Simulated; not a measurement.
# Si2Ca2, r2SCAN: a self-consistent calculation at fixed positions

Program: an electronic-structure code (development build), plane waves with its own PAW datasets. The cell is strained, with displaced atoms. It was generated, and needn't be a real material.

## Input

Lengths are in Å, energies in eV and positions fractional. Keys for the starting density, mixing and convergence are left out.

```yaml
crystal:
  lattice:
    - [-3.856629, -0.006801, -0.022124]
    - [-0.007984, -4.624917, 0.032634]
    - [0.034532, 2.274083, 5.493977]
  atoms:
    - { symbol: Si, position: [0.775796, 0.085922, 0.13964] }
    - { symbol: Si, position: [0.220222, 0.891459, 0.842897] }
    - { symbol: Ca, position: [0.789337, 0.395988, 0.769577] }
    - { symbol: Ca, position: [0.23701, 0.618903, 0.258586] }
kpoints:
  mp_grid: { grid: [5, 4, 3], shift: [0.5, 0.0, 0.0] }
magnetization:
  spin_polarized: false
scf:
  occupations: { method: fermi_dirac }
  lower_state_search: "off"
hamiltonian:
  pseudopotentials: { kind: paw }
  xc: r2scan
basis:
  ecutwfc: 500
```

## Result

- Free energy: -4923.3567 eV per cell, -1230.8392 eV per atom (its zero depends on the PAW datasets)
- Energy extrapolated to zero smearing: -4923.3365 eV per cell
- Valence electrons: 28
- k-points at the start of the run: 31
- Spin: not polarised

Electrons near each atom are the smooth valence density's integral over a sphere (radii in Å: Si 1.40, Ca 1.40). The spheres may overlap, only waves up to 11 Å⁻¹ are summed, and the values aren't ionic charges.

| Atom | Electrons |
|---|---|
| Si 1 | 3.31 |
| Si 2 | 3.32 |
| Ca 3 | 8.51 |
| Ca 4 | 8.46 |

Long-wave Fourier components of the smooth valence density, as its integral over the cell times exp(-iG·r), in electrons:

| h k l | d, Å | Re | Im |
|---|---|---|---|
| 0 0 1 | 5.510 | 4.00 | 0.15 |
| 0 1 0 | 4.286 | -7.34 | 0.78 |
| 0 1 -1 | 4.243 | -5.44 | -0.32 |
| 1 0 0 | 3.856 | 2.91 | -0.16 |
| 1 0 -1 | 3.176 | 9.66 | 0.16 |
| 1 0 1 | 3.143 | -8.81 | 2.12 |
| 0 1 1 | 2.896 | 6.63 | -0.91 |
| 1 -1 0 | 2.868 | -9.04 | 0.34 |
| 1 1 0 | 2.865 | 6.87 | -0.58 |
| 1 1 -1 | 2.865 | -9.27 | 0.35 |
| 0 1 -2 | 2.857 | 8.25 | 0.99 |
| 1 -1 1 | 2.843 | 7.48 | -0.83 |
| 0 0 2 | 2.755 | -10.8 | 1.78 |
| 1 -1 -1 | 2.323 | -6.41 | -0.24 |

This state isn't known to be the ground state.
